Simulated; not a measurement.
# C2H6, r2SCAN: a self-consistent calculation at fixed positions

Program: an electronic-structure code (development build), plane waves with its own PAW datasets. The system is an isolated atom, molecule or cluster in a periodic box.

## Input

Lengths are in Å, energies in eV and positions fractional. Keys for the starting density, mixing and convergence are left out.

```yaml
crystal:
  lattice:
    - [11.388502, 0.0, 0.0]
    - [0.0, 10.415971, 0.0]
    - [0.0, 0.0, 10.796987]
  atoms:
    - { symbol: C, position: [0.563299495, 0.495134504, 0.475846229] }
    - { symbol: C, position: [0.439022315, 0.495263405, 0.497946992] }
    - { symbol: H, position: [0.59110987, 0.424863331, 0.405846399] }
    - { symbol: H, position: [0.571665273, 0.579307765, 0.43694691] }
    - { symbol: H, position: [0.615233141, 0.488687616, 0.546697871] }
    - { symbol: H, position: [0.384766859, 0.420692235, 0.432092639] }
    - { symbol: H, position: [0.418872611, 0.458522623, 0.594153601] }
    - { symbol: H, position: [0.397261162, 0.573980804, 0.497774365] }
kpoints:
  mp_grid: { grid: [1, 1, 1], shift: [0.0, 0.0, 0.0] }
magnetization:
  spin_polarized: false
scf:
  occupations: { method: fermi_dirac }
  lower_state_search: "off"
hamiltonian:
  pseudopotentials: { kind: paw }
  xc: r2scan
basis:
  ecutwfc: 500
```

## Result

- Free energy: -598.9580 eV per cell, -74.8698 eV per atom (its zero depends on the PAW datasets)
- Energy extrapolated to zero smearing: -598.9580 eV per cell
- Valence electrons: 14
- k-points at the start of the run: 1
- Spin: not polarised

Electrons near each atom are the smooth valence density's integral over a sphere (radii in Å: C 1.06, H 0.66). The spheres may overlap, only waves up to 11 Å⁻¹ are summed, and the values aren't ionic charges.

| Atom | Electrons |
|---|---|
| C 1 | 5.04 |
| C 2 | 4.77 |
| H 3 | 0.87 |
| H 4 | 1.05 |
| H 5 | 1.05 |
| H 6 | 0.75 |
| H 7 | 0.84 |
| H 8 | 1.09 |

Long-wave Fourier components of the smooth valence density, as its integral over the cell times exp(-iG·r), in electrons:

| h k l | d, Å | Re | Im |
|---|---|---|---|
| 1 0 0 | 11.389 | -11.9 | -0.07 |
| 0 0 1 | 10.797 | -12.9 | -1.14 |
| 0 1 0 | 10.416 | -13.0 | -0.57 |
| 1 0 1 | 7.835 | 11.5 | 1.05 |
| 1 0 -1 | 7.835 | 10.5 | -0.88 |
| 1 1 0 | 7.686 | 11.0 | 0.46 |
| 1 -1 0 | 7.686 | 11.2 | -0.42 |
| 0 1 1 | 7.496 | 11.9 | 1.42 |
| 0 1 -1 | 7.496 | 12.1 | -0.54 |
| 1 1 1 | 6.262 | -10.5 | -1.20 |
| 1 1 -1 | 6.262 | -9.80 | 0.46 |
| 1 -1 1 | 6.262 | -10.8 | -0.54 |
| 1 -1 -1 | 6.262 | -9.84 | 1.13 |
| 2 0 0 | 5.694 | 6.75 | 0.04 |

This state isn't known to be the ground state.
